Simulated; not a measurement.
# F14I2, r2SCAN: a self-consistent calculation at fixed positions

Program: an electronic-structure code (development build), plane waves with its own PAW datasets. The cell is a known structure type with other elements put in, at an estimated volume, with no exact symmetry. It was generated, and needn't be a real material.

## Input

Lengths are in Å, energies in eV and positions fractional. Keys for the starting density, mixing and convergence are left out.

```yaml
crystal:
  lattice:
    - [-8.67032841, -0.02615278, -0.01762211]
    - [-0.00708061, -4.40699304, 3.03147477]
    - [0.01946124, 4.4454818, 3.08707648]
  atoms:
    - { symbol: F, position: [0.929753, 0.1518, 0.340857] }
    - { symbol: F, position: [0.065857, 0.359512, 0.157388] }
    - { symbol: F, position: [0.56843, 0.663533, 0.827307] }
    - { symbol: F, position: [0.424638, 0.835558, 0.664489] }
    - { symbol: I, position: [0.012401, 0.000196, 0.006725] }
    - { symbol: I, position: [0.506835, 0.493794, 0.502341] }
    - { symbol: F, position: [0.165016, 0.924724, 0.168652] }
    - { symbol: F, position: [0.833992, 0.162103, 0.91992] }
    - { symbol: F, position: [0.329617, 0.42955, 0.663534] }
    - { symbol: F, position: [0.66351, 0.658989, 0.412084] }
    - { symbol: F, position: [0.997345, 0.313112, 0.293263] }
    - { symbol: F, position: [0.501581, 0.794691, 0.795437] }
    - { symbol: F, position: [0.885601, 0.930789, 0.249188] }
    - { symbol: F, position: [0.114977, 0.271436, 0.940158] }
    - { symbol: F, position: [0.618118, 0.439175, 0.757461] }
    - { symbol: F, position: [0.389955, 0.783417, 0.425611] }
kpoints:
  mp_grid: { grid: [2, 4, 4], shift: [0.5, 0.0, 0.0] }
magnetization:
  spin_polarized: false
scf:
  occupations: { method: fermi_dirac }
  lower_state_search: "off"
hamiltonian:
  pseudopotentials: { kind: paw }
  xc: r2scan
basis:
  ecutwfc: 500
```

## Result

- Free energy: -26241.7967 eV per cell, -1640.1123 eV per atom (its zero depends on the PAW datasets)
- Energy extrapolated to zero smearing: -26241.7647 eV per cell
- Valence electrons: 132
- k-points at the start of the run: 16
- Spin: not polarised

Electrons near each atom are the smooth valence density's integral over a sphere (radii in Å: F 0.96, I 1.40). The spheres may overlap, only waves up to 11 Å⁻¹ are summed, and the values aren't ionic charges.

| Atom | Electrons |
|---|---|
| F 1 | 8.76 |
| F 2 | 9.29 |
| F 3 | 9.85 |
| F 4 | 8.99 |
| I 5 | 17.74 |
| I 6 | 17.79 |
| F 7 | 6.93 |
| F 8 | 6.81 |
| F 9 | 6.83 |
| F 10 | 6.87 |
| F 11 | 9.47 |
| F 12 | 10.45 |
| F 13 | 7.63 |
| F 14 | 7.66 |
| F 15 | 7.67 |
| F 16 | 7.33 |

Long-wave Fourier components of the smooth valence density, as its integral over the cell times exp(-iG·r), in electrons:

| h k l | d, Å | Re | Im |
|---|---|---|---|
| 1 0 0 | 8.670 | 0.20 | -0.36 |
| 0 0 1 | 5.063 | 0.16 | -0.89 |
| 0 1 0 | 5.004 | -0.92 | 0.58 |
| 0 1 -1 | 4.426 | 36.7 | 1.08 |
| 1 0 -1 | 4.385 | 39.2 | 36.8 |
| 1 0 1 | 4.359 | 39.4 | -39.2 |
| 2 0 0 | 4.335 | 43.2 | -2.75 |
| 1 1 0 | 4.334 | 37.0 | -38.4 |
| 1 -1 0 | 4.333 | 35.9 | 35.3 |
| 1 1 -1 | 3.952 | -2.47 | -0.49 |
| 1 -1 1 | 3.933 | 0.64 | 1.79 |
| 2 0 -1 | 3.304 | -2.64 | -14.9 |
| 2 0 1 | 3.282 | 2.32 | -17.4 |
| 2 1 0 | 3.277 | -2.95 | 17.7 |

This state isn't known to be the ground state.
